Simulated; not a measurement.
# Ta8, PBE: a self-consistent calculation at fixed positions

Program: an electronic-structure code (development build), plane waves with its own PAW datasets. The cell is strained, with displaced atoms. It was generated, and needn't be a real material.

## Input

Lengths are in Å, energies in eV and positions fractional. Keys for the starting density, mixing and convergence are left out.

```yaml
crystal:
  lattice:
    - [-3.43915, 3.474624, 3.281077]
    - [3.416083, -3.396119, 3.179505]
    - [3.372741, 3.32971, -3.202572]
  atoms:
    - { symbol: Ta, position: [0.005366, 0.006328, 0.006199] }
    - { symbol: Ta, position: [0.988459, 0.515661, 0.991269] }
    - { symbol: Ta, position: [0.495532, 0.998668, 0.987599] }
    - { symbol: Ta, position: [0.483136, 0.985034, 0.478481] }
    - { symbol: Ta, position: [0.492456, 0.478072, 0.015889] }
    - { symbol: Ta, position: [0.48236, 0.48962, 0.482685] }
    - { symbol: Ta, position: [0.995885, 0.988849, 0.494596] }
    - { symbol: Ta, position: [0.978887, 0.483687, 0.45259] }
kpoints:
  mp_grid: { grid: [4, 4, 4], shift: [0.5, 0.0, 0.0] }
magnetization:
  spin_polarized: false
scf:
  occupations: { method: fermi_dirac }
  lower_state_search: "off"
hamiltonian:
  pseudopotentials: { kind: paw }
  xc: pbe
basis:
  ecutwfc: 420
```

## Result

- Free energy: -79457.5118 eV per cell, -9932.1890 eV per atom (its zero depends on the PAW datasets)
- Energy extrapolated to zero smearing: -79457.3380 eV per cell
- Valence electrons: 104
- k-points at the start of the run: 32
- Spin: not polarised

Electrons near each atom are the smooth valence density's integral over a sphere (radii in Å: Ta 1.40). The spheres may overlap, only waves up to 11 Å⁻¹ are summed, and the values aren't ionic charges.

| Atom | Electrons |
|---|---|
| Ta 1 | 11.32 |
| Ta 2 | 11.31 |
| Ta 3 | 11.31 |
| Ta 4 | 11.29 |
| Ta 5 | 11.34 |
| Ta 6 | 11.32 |
| Ta 7 | 11.28 |
| Ta 8 | 11.33 |

Long-wave Fourier components of the smooth valence density, as its integral over the cell times exp(-iG·r), in electrons:

| h k l | d, Å | Re | Im |
|---|---|---|---|
| 1 -1 0 | 4.852 | 0.09 | -3.13 |
| 0 0 1 | 4.759 | 0.48 | -5.68 |
| 1 0 0 | 4.740 | 0.00 | -0.93 |
| 1 0 -1 | 4.695 | 0.26 | 0.70 |
| 0 1 0 | 4.664 | 0.14 | -0.72 |
| 0 1 -1 | 4.630 | 0.19 | -3.75 |
| 1 -1 1 | 3.401 | -0.31 | -1.67 |
| 1 -1 -1 | 3.394 | -0.21 | -1.91 |
| 1 1 -1 | 3.230 | -0.25 | 1.76 |
| 2 -1 0 | 2.795 | 0.26 | -2.39 |
| 2 -1 -1 | 2.784 | 0.08 | -1.68 |
| 1 0 1 | 2.753 | 0.21 | -0.13 |
| 1 -2 0 | 2.748 | -0.11 | 2.62 |
| 1 -2 1 | 2.743 | 0.19 | 3.28 |

This state isn't known to be the ground state.
